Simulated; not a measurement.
# N4H8MnCl2, r2SCAN +U: a self-consistent calculation at fixed positions

Program: an electronic-structure code (development build), plane waves with its own PAW datasets. The cell is disordered. It was generated, and needn't be a real material.

## Input

Lengths are in Å, energies in eV and positions fractional. Keys for the starting density, mixing and convergence are left out.

```yaml
crystal:
  lattice:
    - [4.905805, -0.642028, -0.443748]
    - [-0.162404, 6.353963, -0.21907]
    - [0.620513, -0.601055, 4.84258]
  atoms:
    - { symbol: "N", position: [0.853343, 0.065632, 0.291142] }
    - { symbol: "N", position: [0.882596, 0.278888, 0.973154] }
    - { symbol: "N", position: [0.463081, 0.75283, 0.675228] }
    - { symbol: "N", position: [0.648004, 0.552736, 0.096287] }
    - { symbol: H, position: [0.46779, 0.382974, 0.473574] }
    - { symbol: H, position: [0.520751, 0.889726, 0.227445] }
    - { symbol: H, position: [0.044137, 0.878911, 0.643202] }
    - { symbol: H, position: [0.780986, 0.798695, 0.414708] }
    - { symbol: Mn, position: [0.96694, 0.487057, 0.524365] }
    - { symbol: Cl, position: [0.131375, 0.750365, 0.075456] }
    - { symbol: Cl, position: [0.391732, 0.168725, 0.086198] }
    - { symbol: H, position: [0.185852, 0.029842, 0.43929] }
    - { symbol: H, position: [0.001405, 0.012028, 0.927832] }
    - { symbol: H, position: [0.603125, 0.048171, 0.643066] }
    - { symbol: H, position: [0.286456, 0.292815, 0.723927] }
kpoints:
  mp_grid: { grid: [4, 3, 4], shift: [0.0, 0.0, 0.0] }
magnetization:
  spin_polarized: false
scf:
  occupations: { method: tetrahedron }
  lower_state_search: "off"
hamiltonian:
  pseudopotentials: { kind: paw }
  xc: r2scan
  hubbard:
    projectors: all-electron-ortho-atomic
    sites: [{ species: Mn, l: d, u_eff: 2.03 }]
basis:
  ecutwfc: 500
```

## Result

- Free energy: -7702.0169 eV per cell, -513.4678 eV per atom (its zero depends on the PAW datasets)
- Valence electrons: 57
- k-points at the start of the run: 26
- Spin: not polarised

Electrons near each atom are the smooth valence density's integral over a sphere (radii in Å: N 1.02, H 0.66, Mn 1.40, Cl 1.28). The spheres may overlap, only waves up to 11 Å⁻¹ are summed, and the values aren't ionic charges.

| Atom | Electrons |
|---|---|
| N 1 | 4.26 |
| N 2 | 4.19 |
| N 3 | 4.17 |
| N 4 | 4.14 |
| H 5 | 0.44 |
| H 6 | 0.39 |
| H 7 | 0.49 |
| H 8 | 0.42 |
| Mn 9 | 13.55 |
| Cl 10 | 6.08 |
| Cl 11 | 6.05 |
| H 12 | 0.42 |
| H 13 | 0.42 |
| H 14 | 0.40 |
| H 15 | 0.46 |

Eigenvalues of the Hubbard occupation matrices (for one spin):

- Mn 9 3d: 0.05 0.07 0.81 0.89 0.96

Long-wave Fourier components of the smooth valence density, as its integral over the cell times exp(-iG·r), in electrons:

| h k l | d, Å | Re | Im |
|---|---|---|---|
| 0 1 0 | 6.212 | -8.20 | -0.53 |
| 1 0 0 | 4.908 | 10.5 | 3.43 |
| 0 0 1 | 4.854 | -1.07 | -4.35 |
| 1 -1 0 | 4.155 | -12.0 | -2.17 |
| 0 1 -1 | 4.146 | 11.1 | 1.66 |
| 1 1 0 | 3.605 | -4.83 | -6.17 |
| 0 1 1 | 3.569 | 5.91 | -6.17 |
| 1 0 1 | 3.503 | -6.09 | -3.48 |
| 1 0 -1 | 3.402 | -10.6 | -1.73 |
| 1 -1 1 | 3.376 | 3.83 | -9.03 |
| 0 2 0 | 3.106 | 4.15 | -2.77 |
| 1 1 -1 | 2.993 | 6.80 | 4.04 |
| 1 -1 -1 | 2.975 | 10.7 | -0.97 |
| 0 2 -1 | 2.820 | -8.66 | -1.86 |

This state isn't known to be the ground state.
